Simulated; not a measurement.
# SiFe2V, PBE: a self-consistent calculation at fixed positions

Program: an electronic-structure code (development build), plane waves with its own PAW datasets. The cell matches entry 1539793 of the Crystallography Open Database, at 0.970 times its volume per atom.

## Input

Lengths are in Å, energies in eV and positions fractional. Keys for the starting density, mixing and convergence are left out.

```yaml
crystal:
  lattice:
    - [0.0, 2.786972, 2.786972]
    - [2.786972, 0.0, 2.786972]
    - [2.786972, 2.786972, 0.0]
  atoms:
    - { symbol: Si, position: [0.5, 0.5, 0.5] }
    - { symbol: Fe, position: [0.25, 0.25, 0.25] }
    - { symbol: Fe, position: [0.75, 0.75, 0.75] }
    - { symbol: V, position: [0.0, 0.0, 0.0] }
kpoints:
  mp_grid: { grid: [6, 6, 6], shift: [0.0, 0.0, 0.0] }
magnetization:
  spin_polarized: false
scf:
  occupations: { method: gaussian, width: 0.0764 }
  lower_state_search: "off"
hamiltonian:
  pseudopotentials: { kind: paw }
  xc: pbe
basis:
  ecutwfc: 420
```

## Result

- Free energy: -12511.0355 eV per cell, -3127.7589 eV per atom (its zero depends on the PAW datasets)
- Energy extrapolated to zero smearing: -12511.0261 eV per cell
- Valence electrons: 49
- k-points at the start of the run: 16
- Spin: not polarised

Electrons near each atom are the smooth valence density's integral over a sphere (radii in Å: Si 1.40, Fe 1.40, V 1.40). The spheres may overlap, only waves up to 11 Å⁻¹ are summed, and the values aren't ionic charges.

| Atom | Electrons |
|---|---|
| Si 1 | 4.07 |
| Fe 2 | 16.47 |
| Fe 3 | 16.47 |
| V 4 | 12.87 |

Long-wave Fourier components of the smooth valence density, as its integral over the cell times exp(-iG·r), in electrons:

| h k l | d, Å | Re | Im |
|---|---|---|---|
| 0 0 1 | 3.218 | 7.47 | 0.00 |
| 0 1 0 | 3.218 | 7.47 | 0.00 |
| 1 0 0 | 3.218 | 7.47 | 0.00 |
| 1 1 1 | 3.218 | 7.47 | 0.00 |
| 0 1 1 | 2.787 | -13.2 | 0.00 |
| 1 0 1 | 2.787 | -13.2 | 0.00 |
| 1 1 0 | 2.787 | -13.2 | 0.00 |
| 0 1 -1 | 1.971 | 22.0 | 0.00 |
| 1 0 -1 | 1.971 | 22.0 | 0.00 |
| 1 1 2 | 1.971 | 22.0 | 0.00 |
| 1 -1 0 | 1.971 | 22.0 | 0.00 |
| 1 2 1 | 1.971 | 22.0 | 0.00 |
| 2 1 1 | 1.971 | 22.0 | 0.00 |
| 0 1 2 | 1.681 | 4.65 | 0.00 |

This state isn't known to be the ground state.
